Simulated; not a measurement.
# Dy2N2S2CrCu, PBE +U: a self-consistent calculation at fixed positions

Program: an electronic-structure code (development build), plane waves with its own PAW datasets. The cell is a stack of two films. It was generated, and needn't be a real material.

## Input

Lengths are in Å, energies in eV and positions fractional. Keys for the starting density, mixing and convergence are left out.

```yaml
crystal:
  lattice:
    - [3.661233, 0.013608, 0.035361]
    - [1.842401, 3.011297, -0.005068]
    - [0.130462, -0.096914, 13.463284]
  atoms:
    - { symbol: Dy, position: [0.430993, 0.156359, 0.051805], spin: 5.0 }
    - { symbol: Dy, position: [0.760252, 0.479503, 0.25181], spin: 5.0 }
    - { symbol: "N", position: [0.170171, 0.908266, 0.145503] }
    - { symbol: "N", position: [0.436236, 0.223105, 0.363721] }
    - { symbol: S, position: [0.032782, 0.904513, 0.757022] }
    - { symbol: Cr, position: [0.349033, 0.238444, 0.65091], spin: 3.0 }
    - { symbol: S, position: [0.949127, 0.917405, 0.575631] }
    - { symbol: Cu, position: [0.296307, 0.166667, 0.844612], spin: -1.0 }
kpoints:
  mp_grid: { grid: [6, 6, 2], shift: [0.5, 0.5, 0.0] }
magnetization:
  spin_polarized: true
scf:
  occupations: { method: methfessel_paxton, width: 0.0373 }
hamiltonian:
  pseudopotentials: { kind: paw }
  xc: pbe
  hubbard:
    sites:
      - { species: Cr, l: d, u_eff: 6.22 }
      - { species: Cu, l: d, u_eff: 1.28 }
      - { species: Dy, l: f, u_eff: 5.82 }
    projectors: all-electron-ortho-atomic
basis:
  ecutwfc: 420
```

## Result

- Free energy: -33780.9175 eV per cell, -4222.6147 eV per atom (its zero depends on the PAW datasets)
- Energy extrapolated to zero smearing: -33780.9175 eV per cell
- Valence electrons: 95
- k-points at the start of the run: 36
- Spin: collinear
- Total spin moment of the cell: about 12.9 μB

Electrons near each atom are the smooth valence density's integral over a sphere (radii in Å: Dy 1.40, N 1.02, S 1.32, Cr 1.40, Cu 1.40). The spheres may overlap, only waves up to 11 Å⁻¹ are summed, and the values aren't ionic charges. The spin moments are the program's own, from other spheres that don't overlap.

| Atom | Electrons | Spin moment, μB |
|---|---|---|
| Dy 1 | 18.00 | 4.89 |
| Dy 2 | 17.85 | 4.93 |
| N 3 | 4.93 | -0.07 |
| N 4 | 4.41 | -0.99 |
| S 5 | 5.66 | -0.08 |
| Cr 6 | 13.72 | 3.19 |
| S 7 | 5.50 | -0.30 |
| Cu 8 | 18.72 | 0.01 |

Long-wave Fourier components of the smooth valence density, as its integral over the cell times exp(-iG·r), in electrons:

| h k l | d, Å | Re | Im |
|---|---|---|---|
| 0 0 1 | 13.460 | 15.5 | 1.75 |
| 0 0 2 | 6.730 | -18.3 | -9.31 |
| 0 0 3 | 4.487 | 2.27 | 5.53 |
| 0 0 4 | 3.365 | -6.87 | -20.6 |
| 1 1 0 | 3.137 | -27.1 | -0.21 |
| 1 0 0 | 3.115 | -16.8 | -18.9 |
| 1 1 1 | 3.061 | -24.8 | -16.7 |
| 1 0 1 | 3.051 | 16.5 | -10.7 |
| 1 1 -1 | 3.049 | 0.95 | 10.4 |
| 1 0 -1 | 3.019 | -34.3 | -9.94 |
| 0 1 0 | 3.004 | 10.5 | -32.8 |
| 0 1 -1 | 2.941 | -0.15 | -25.9 |
| 0 1 1 | 2.923 | 19.8 | 7.82 |
| 1 0 2 | 2.854 | -5.87 | -4.97 |

This state isn't known to be the ground state. An open f shell has many self-consistent states, and a run often ends in a higher one.
